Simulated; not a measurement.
# Se8La4Cu2K2, PBEsol: a self-consistent calculation at fixed positions

Program: an electronic-structure code (development build), plane waves with its own PAW datasets. The cell is a known structure type with other elements put in, at an estimated volume. It was generated, and needn't be a real material.

## Input

Lengths are in Å, energies in eV and positions fractional. Keys for the starting density, mixing and convergence are left out.

```yaml
crystal:
  lattice:
    - [4.12369, 0.0, 0.0]
    - [2.061845, -6.971456, 0.0]
    - [0.0, 0.0, -14.351248]
  atoms:
    - { symbol: Se, position: [0.4365, 0.127, 0.75] }
    - { symbol: Se, position: [0.5635, 0.873, 0.25] }
    - { symbol: Se, position: [0.0, 0.0, 0.0] }
    - { symbol: Se, position: [0.0, 0.0, 0.5] }
    - { symbol: Se, position: [0.734, 0.532, 0.8887] }
    - { symbol: Se, position: [0.266, 0.468, 0.3887] }
    - { symbol: Se, position: [0.266, 0.468, 0.1113] }
    - { symbol: Se, position: [0.734, 0.532, 0.6113] }
    - { symbol: La, position: [0.63424, 0.73152, 0.06436] }
    - { symbol: La, position: [0.36576, 0.26848, 0.56436] }
    - { symbol: La, position: [0.36576, 0.26848, 0.93564] }
    - { symbol: La, position: [0.63424, 0.73152, 0.43564] }
    - { symbol: Cu, position: [0.8397, 0.3206, 0.75] }
    - { symbol: Cu, position: [0.1603, 0.6794, 0.25] }
    - { symbol: K, position: [0.1129, 0.7742, 0.75] }
    - { symbol: K, position: [0.8871, 0.2258, 0.25] }
kpoints:
  mp_grid: { grid: [5, 3, 2], shift: [0.0, 0.5, 0.0] }
magnetization:
  spin_polarized: false
scf:
  occupations: { method: fermi_dirac }
  lower_state_search: "off"
hamiltonian:
  pseudopotentials: { kind: paw }
  xc: pbesol
basis:
  ecutwfc: 420
```

## Result

- Free energy: -84272.6754 eV per cell, -5267.0422 eV per atom (its zero depends on the PAW datasets)
- Energy extrapolated to zero smearing: -84272.6740 eV per cell
- Valence electrons: 228
- k-points at the start of the run: 16
- Spin: not polarised

Electrons near each atom are the smooth valence density's integral over a sphere (radii in Å: Se 1.40, La 1.40, Cu 1.40, K 1.40). The spheres may overlap, only waves up to 11 Å⁻¹ are summed, and the values aren't ionic charges.

| Atom | Electrons |
|---|---|
| Se 1 | 15.19 |
| Se 2 | 15.19 |
| Se 3 | 15.15 |
| Se 4 | 15.15 |
| Se 5 | 15.20 |
| Se 6 | 15.20 |
| Se 7 | 15.20 |
| Se 8 | 15.20 |
| La 9 | 8.28 |
| La 10 | 8.28 |
| La 11 | 8.28 |
| La 12 | 8.28 |
| Cu 13 | 18.59 |
| Cu 14 | 18.59 |
| K 15 | 7.84 |
| K 16 | 7.84 |

Long-wave Fourier components of the smooth valence density, as its integral over the cell times exp(-iG·r), in electrons:

| h k l | d, Å | Re | Im |
|---|---|---|---|
| 0 0 2 | 7.176 | -16.9 | 0.00 |
| 0 1 0 | 6.971 | -24.9 | 0.00 |
| 0 1 1 | 6.271 | 43.5 | 0.00 |
| 0 1 -1 | 6.271 | -43.5 | 0.00 |
| 0 1 2 | 5.000 | 9.22 | 0.00 |
| 0 1 -2 | 5.000 | 9.22 | 0.00 |
| 1 0 0 | 3.954 | 8.02 | 0.00 |
| 1 1 0 | 3.954 | 8.02 | 0.00 |
| 0 1 3 | 3.944 | -22.0 | 0.00 |
| 0 1 -3 | 3.944 | 22.0 | 0.00 |
| 1 0 1 | 3.812 | -34.7 | 0.00 |
| 1 0 -1 | 3.812 | 34.7 | 0.00 |
| 1 1 1 | 3.812 | 34.7 | 0.00 |
| 1 1 -1 | 3.812 | -34.7 | 0.00 |

This state isn't known to be the ground state.
